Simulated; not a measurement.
# Cr3As3K3, revPBE +U: a self-consistent calculation at fixed positions

Program: an electronic-structure code (development build), plane waves with its own PAW datasets. The cell is a known structure type with other elements put in, then strained and with its atoms displaced. It was generated, and needn't be a real material.

## Input

Lengths are in Å, energies in eV and positions fractional. Keys for the starting density, mixing and convergence are left out.

```yaml
crystal:
  lattice:
    - [3.810868, 6.639933, 0.031276]
    - [-3.95112, 6.720907, 0.018188]
    - [0.007665, 0.016725, 4.526659]
  atoms:
    - { symbol: Cr, position: [0.584066, 0.419607, 0.513889] }
    - { symbol: Cr, position: [0.415425, 0.006793, 0.512015] }
    - { symbol: Cr, position: [0.993572, 0.582787, 0.518023] }
    - { symbol: As, position: [0.00366, 0.989362, 0.519255] }
    - { symbol: As, position: [0.327677, 0.332391, 0.978018] }
    - { symbol: As, position: [0.667933, 0.672173, 0.972083] }
    - { symbol: K, position: [0.228335, 0.747866, 0.015178] }
    - { symbol: K, position: [0.768138, 0.998836, 0.009068] }
    - { symbol: K, position: [0.994096, 0.237574, 0.993242] }
kpoints:
  mp_grid: { grid: [3, 3, 4], shift: [0.5, 0.0, 0.5] }
magnetization:
  spin_polarized: true
  magnetic_field: -137.47
scf:
  occupations: { method: gaussian, width: 0.0273 }
hamiltonian:
  pseudopotentials: { kind: paw }
  xc: revpbe
  hubbard:
    projectors: all-electron-ortho-atomic
    sites: [{ species: Cr, l: d, u_eff: 3.2 }]
basis:
  ecutwfc: 420
```

## Result

- Free energy: -29338.9124 eV per cell, -3259.8792 eV per atom (its zero depends on the PAW datasets)
- Energy extrapolated to zero smearing: -29338.9111 eV per cell
- Valence electrons: 114
- k-points at the start of the run: 18
- Spin: collinear
- Total spin moment of the cell: about -12.0 μB

Electrons near each atom are the smooth valence density's integral over a sphere (radii in Å: Cr 1.40, As 1.40, K 1.40). The spheres may overlap, only waves up to 11 Å⁻¹ are summed, and the values aren't ionic charges. The spin moments are the program's own, from other spheres that don't overlap.

| Atom | Electrons | Spin moment, μB |
|---|---|---|
| Cr 1 | 12.70 | -4.41 |
| Cr 2 | 12.70 | -4.37 |
| Cr 3 | 12.72 | -4.31 |
| As 4 | 14.06 | 0.46 |
| As 5 | 13.83 | 0.64 |
| As 6 | 13.82 | 0.65 |
| K 7 | 8.00 | 0.02 |
| K 8 | 8.01 | 0.02 |
| K 9 | 8.00 | 0.02 |

Long-wave Fourier components of the smooth valence density, as its integral over the cell times exp(-iG·r), in electrons:

| h k l | d, Å | Re | Im |
|---|---|---|---|
| 0 1 0 | 6.772 | -0.65 | 0.82 |
| 1 1 0 | 6.679 | -1.33 | 1.39 |
| 1 0 0 | 6.650 | 1.03 | 0.28 |
| 0 0 1 | 4.527 | -2.04 | 7.88 |
| 1 2 0 | 3.898 | 15.1 | -6.86 |
| 1 -1 0 | 3.880 | 17.3 | -9.86 |
| 2 1 0 | 3.828 | 18.3 | 9.40 |
| 0 1 1 | 3.765 | -7.95 | -2.02 |
| 0 1 -1 | 3.762 | -8.38 | 1.42 |
| 1 1 1 | 3.760 | -7.42 | -1.17 |
| 1 0 1 | 3.754 | -7.79 | -0.60 |
| 1 1 -1 | 3.734 | -9.02 | 2.75 |
| 1 0 -1 | 3.730 | -6.46 | 0.41 |
| 0 2 0 | 3.386 | 14.3 | -0.17 |

This state isn't known to be the ground state.
